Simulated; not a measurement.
# Sc4Pb2Hg2, PBE: a self-consistent calculation at fixed positions

Program: an electronic-structure code (development build), plane waves with its own PAW datasets. The cell is a known structure type with other elements put in, at an estimated volume. It was generated, and needn't be a real material.

## Input

Lengths are in Å, energies in eV and positions fractional. Keys for the starting density, mixing and convergence are left out.

```yaml
crystal:
  lattice:
    - [3.679619, 4.452385, 0.0]
    - [3.679619, -4.452385, 0.0]
    - [-1.792663, 0.0, -5.433243]
  atoms:
    - { symbol: Sc, position: [0.961, 0.961, 0.462] }
    - { symbol: Sc, position: [0.551, 0.551, 0.472] }
    - { symbol: Sc, position: [0.173, 0.661, 0.124] }
    - { symbol: Sc, position: [0.661, 0.173, 0.124] }
    - { symbol: Pb, position: [0.12, 0.12, 0.0] }
    - { symbol: Pb, position: [0.641, 0.641, 0.022] }
    - { symbol: Hg, position: [0.505, 0.057, 0.58] }
    - { symbol: Hg, position: [0.057, 0.505, 0.58] }
kpoints:
  mp_grid: { grid: [4, 4, 4], shift: [0.5, 0.5, 0.5] }
magnetization:
  spin_polarized: false
scf:
  occupations: { method: fermi_dirac }
  lower_state_search: "off"
hamiltonian:
  pseudopotentials: { kind: paw }
  xc: pbe
basis:
  ecutwfc: 420
```

## Result

- Free energy: -59983.2865 eV per cell, -7497.9108 eV per atom (its zero depends on the PAW datasets)
- Energy extrapolated to zero smearing: -59983.1327 eV per cell
- Valence electrons: 112
- k-points at the start of the run: 20
- Spin: not polarised

Electrons near each atom are the smooth valence density's integral over a sphere (radii in Å: Sc 1.40, Pb 1.40, Hg 1.40). The spheres may overlap, only waves up to 11 Å⁻¹ are summed, and the values aren't ionic charges.

| Atom | Electrons |
|---|---|
| Sc 1 | 9.66 |
| Sc 2 | 9.65 |
| Sc 3 | 9.64 |
| Sc 4 | 9.64 |
| Pb 5 | 12.22 |
| Pb 6 | 12.34 |
| Hg 7 | 18.69 |
| Hg 8 | 18.69 |

Long-wave Fourier components of the smooth valence density, as its integral over the cell times exp(-iG·r), in electrons:

| h k l | d, Å | Re | Im |
|---|---|---|---|
| 0 1 0 | 5.498 | -0.40 | 0.24 |
| 1 0 0 | 5.498 | -0.40 | 0.24 |
| 0 0 1 | 5.433 | -12.2 | -1.40 |
| 1 -1 0 | 4.452 | -9.53 | 0.00 |
| 0 1 -1 | 4.452 | -2.78 | 0.33 |
| 1 0 -1 | 4.452 | -2.78 | 0.33 |
| 1 1 0 | 3.494 | -7.91 | 4.80 |
| 1 1 -1 | 3.476 | 12.5 | 3.02 |
| 0 1 1 | 3.461 | 4.93 | 0.77 |
| 1 0 1 | 3.461 | 4.93 | 0.77 |
| 1 -1 1 | 3.444 | 16.4 | -6.94 |
| 1 -1 -1 | 3.444 | 16.4 | 6.94 |
| 0 2 0 | 2.749 | 23.2 | -32.4 |
| 2 0 0 | 2.749 | 23.2 | -32.4 |

This state isn't known to be the ground state.
